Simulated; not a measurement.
# Pb2Cr2F6, r2SCAN +U: a self-consistent calculation at fixed positions

Program: an electronic-structure code (development build), plane waves with its own PAW datasets. The cell is a known structure type with other elements put in, at an estimated volume. It was generated, and needn't be a real material.

## Input

Lengths are in Å, energies in eV and positions fractional. Keys for the starting density, mixing and convergence are left out.

```yaml
crystal:
  lattice:
    - [3.98695734, 3.98695734, 0.0]
    - [0.0, 3.98695734, 4.22836182]
    - [3.98695734, 0.0, 4.22836182]
  atoms:
    - { symbol: Pb, position: [0.0, 0.0, 0.0] }
    - { symbol: Pb, position: [0.5, 0.5, 0.5] }
    - { symbol: Cr, position: [0.2316, 0.2684, 0.2684], spin: 3.0 }
    - { symbol: Cr, position: [0.7316, 0.7684, 0.7684], spin: 3.0 }
    - { symbol: F, position: [0.445, 0.055, 0.055] }
    - { symbol: F, position: [0.945, 0.555, 0.555] }
    - { symbol: F, position: [0.4455, 0.5545, 0.0545] }
    - { symbol: F, position: [0.9455, 0.0545, 0.5545] }
    - { symbol: F, position: [0.4455, 0.0545, 0.5545] }
    - { symbol: F, position: [0.9455, 0.5545, 0.0545] }
kpoints:
  mp_grid: { grid: [4, 4, 4], shift: [0.0, 0.0, 0.0] }
magnetization:
  spin_polarized: true
scf:
  occupations: { method: fermi_dirac }
hamiltonian:
  pseudopotentials: { kind: paw }
  xc: r2scan
  hubbard:
    projectors: all-electron-ortho-atomic
    sites: [{ species: Cr, l: d, u: 6.4, j: 0.42 }]
basis:
  ecutwfc: 500
```

## Result

- Free energy: -35463.6296 eV per cell, -3546.3630 eV per atom (its zero depends on the PAW datasets)
- Energy extrapolated to zero smearing: -35463.5743 eV per cell
- Valence electrons: 98
- k-points at the start of the run: 36 (the crystal's symmetry wasn't imposed)
- Spin: collinear
- Total spin moment of the cell: about 8.4 μB

Electrons near each atom are the smooth valence density's integral over a sphere (radii in Å: Pb 1.40, Cr 1.40, F 0.96). The spheres may overlap, only waves up to 11 Å⁻¹ are summed, and the values aren't ionic charges. The spin moments are the program's own, from other spheres that don't overlap.

| Atom | Electrons | Spin moment, μB |
|---|---|---|
| Pb 1 | 11.87 | 0.04 |
| Pb 2 | 11.87 | 0.04 |
| Cr 3 | 13.82 | 2.94 |
| Cr 4 | 13.82 | 2.92 |
| F 5 | 6.81 | 0.03 |
| F 6 | 6.82 | 0.05 |
| F 7 | 6.80 | 0.05 |
| F 8 | 6.80 | 0.05 |
| F 9 | 6.80 | 0.04 |
| F 10 | 6.80 | 0.04 |

Long-wave Fourier components of the smooth valence density, as its integral over the cell times exp(-iG·r), in electrons:

| h k l | d, Å | Re | Im |
|---|---|---|---|
| 0 1 1 | 4.228 | -11.6 | 12.7 |
| 1 0 1 | 3.987 | -15.0 | 0.00 |
| 1 1 0 | 3.987 | -14.9 | 0.00 |
| 1 0 -1 | 2.901 | 23.9 | -2.68 |
| 1 1 2 | 2.901 | 24.0 | 2.66 |
| 1 2 1 | 2.901 | 23.9 | 2.68 |
| 1 -1 0 | 2.901 | 24.0 | -2.66 |
| 0 1 -1 | 2.819 | 21.4 | 0.00 |
| 2 1 1 | 2.819 | 21.4 | 0.00 |
| 0 1 2 | 2.521 | 0.00 | 0.15 |
| 0 2 1 | 2.521 | 0.00 | 0.15 |
| 1 2 2 | 2.521 | 0.00 | -0.15 |
| 1 -1 -1 | 2.521 | 0.00 | 0.15 |
| 1 0 2 | 2.416 | -0.03 | -0.11 |

This state isn't known to be the ground state.
